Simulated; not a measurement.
# S2O8H4, PBE: a self-consistent calculation at fixed positions

Program: an electronic-structure code (development build), plane waves with its own PAW datasets. The cell is strained, with displaced atoms. It was generated, and needn't be a real material.

## Input

Lengths are in Å, energies in eV and positions fractional. Keys for the starting density, mixing and convergence are left out.

```yaml
crystal:
  lattice:
    - [-0.120799, 4.815366, 0.090725]
    - [4.086547, -2.512906, -0.004899]
    - [-1.091501, 2.27853, -7.799774]
  atoms:
    - { symbol: S, position: [0.078498, 0.746419, 0.745742] }
    - { symbol: S, position: [0.936165, 0.258547, 0.251235] }
    - { symbol: O, position: [0.767618, 0.501667, 0.817822] }
    - { symbol: O, position: [0.083022, 0.997171, 0.673241] }
    - { symbol: O, position: [0.231542, 0.504307, 0.178185] }
    - { symbol: O, position: [0.925527, 0.007362, 0.318641] }
    - { symbol: O, position: [0.283661, 0.907796, 0.895608] }
    - { symbol: O, position: [0.264413, 0.588135, 0.606997] }
    - { symbol: O, position: [0.715467, 0.090709, 0.11172] }
    - { symbol: O, position: [0.735228, 0.408931, 0.388967] }
    - { symbol: H, position: [0.470054, 0.104318, 0.860759] }
    - { symbol: H, position: [0.223745, 0.375522, 0.638342] }
    - { symbol: H, position: [0.520024, 0.891216, 0.136528] }
    - { symbol: H, position: [0.775971, 0.619059, 0.363004] }
kpoints:
  mp_grid: { grid: [5, 5, 3], shift: [0.0, 0.0, 0.0] }
magnetization:
  spin_polarized: false
scf:
  occupations: { method: fermi_dirac }
  lower_state_search: "off"
hamiltonian:
  pseudopotentials: { kind: paw }
  xc: pbe
basis:
  ecutwfc: 420
```

## Result

- Free energy: -6402.1566 eV per cell, -457.2969 eV per atom (its zero depends on the PAW datasets)
- Energy extrapolated to zero smearing: -6402.1566 eV per cell
- Valence electrons: 64
- k-points at the start of the run: 38
- Spin: not polarised

Electrons near each atom are the smooth valence density's integral over a sphere (radii in Å: S 1.32, O 0.95, H 0.66). The spheres may overlap, only waves up to 11 Å⁻¹ are summed, and the values aren't ionic charges.

| Atom | Electrons |
|---|---|
| S 1 | 10.00 |
| S 2 | 10.42 |
| O 3 | 6.04 |
| O 4 | 5.93 |
| O 5 | 6.10 |
| O 6 | 5.99 |
| O 7 | 6.08 |
| O 8 | 5.99 |
| O 9 | 6.13 |
| O 10 | 6.00 |
| H 11 | 1.17 |
| H 12 | 0.91 |
| H 13 | 1.16 |
| H 14 | 0.99 |

Long-wave Fourier components of the smooth valence density, as its integral over the cell times exp(-iG·r), in electrons:

| h k l | d, Å | Re | Im |
|---|---|---|---|
| 0 0 1 | 7.830 | -0.32 | -0.38 |
| 1 -1 1 | 4.119 | 11.2 | 0.27 |
| 1 -1 0 | 4.035 | -7.46 | -0.04 |
| 1 0 0 | 3.993 | 12.0 | -0.49 |
| 0 1 0 | 3.982 | -0.21 | -0.02 |
| 0 0 2 | 3.915 | -15.3 | -0.64 |
| 1 0 1 | 3.797 | 6.01 | -0.24 |
| 0 1 -1 | 3.772 | 17.6 | 0.40 |
| 0 1 1 | 3.362 | -5.78 | 0.04 |
| 1 0 -1 | 3.357 | -15.4 | 0.31 |
| 1 -1 2 | 3.350 | 15.6 | -0.10 |
| 1 -1 -1 | 3.219 | -22.5 | 0.04 |
| 1 0 2 | 3.034 | -21.2 | -0.84 |
| 0 1 -2 | 3.013 | 0.23 | 0.57 |

This state isn't known to be the ground state.
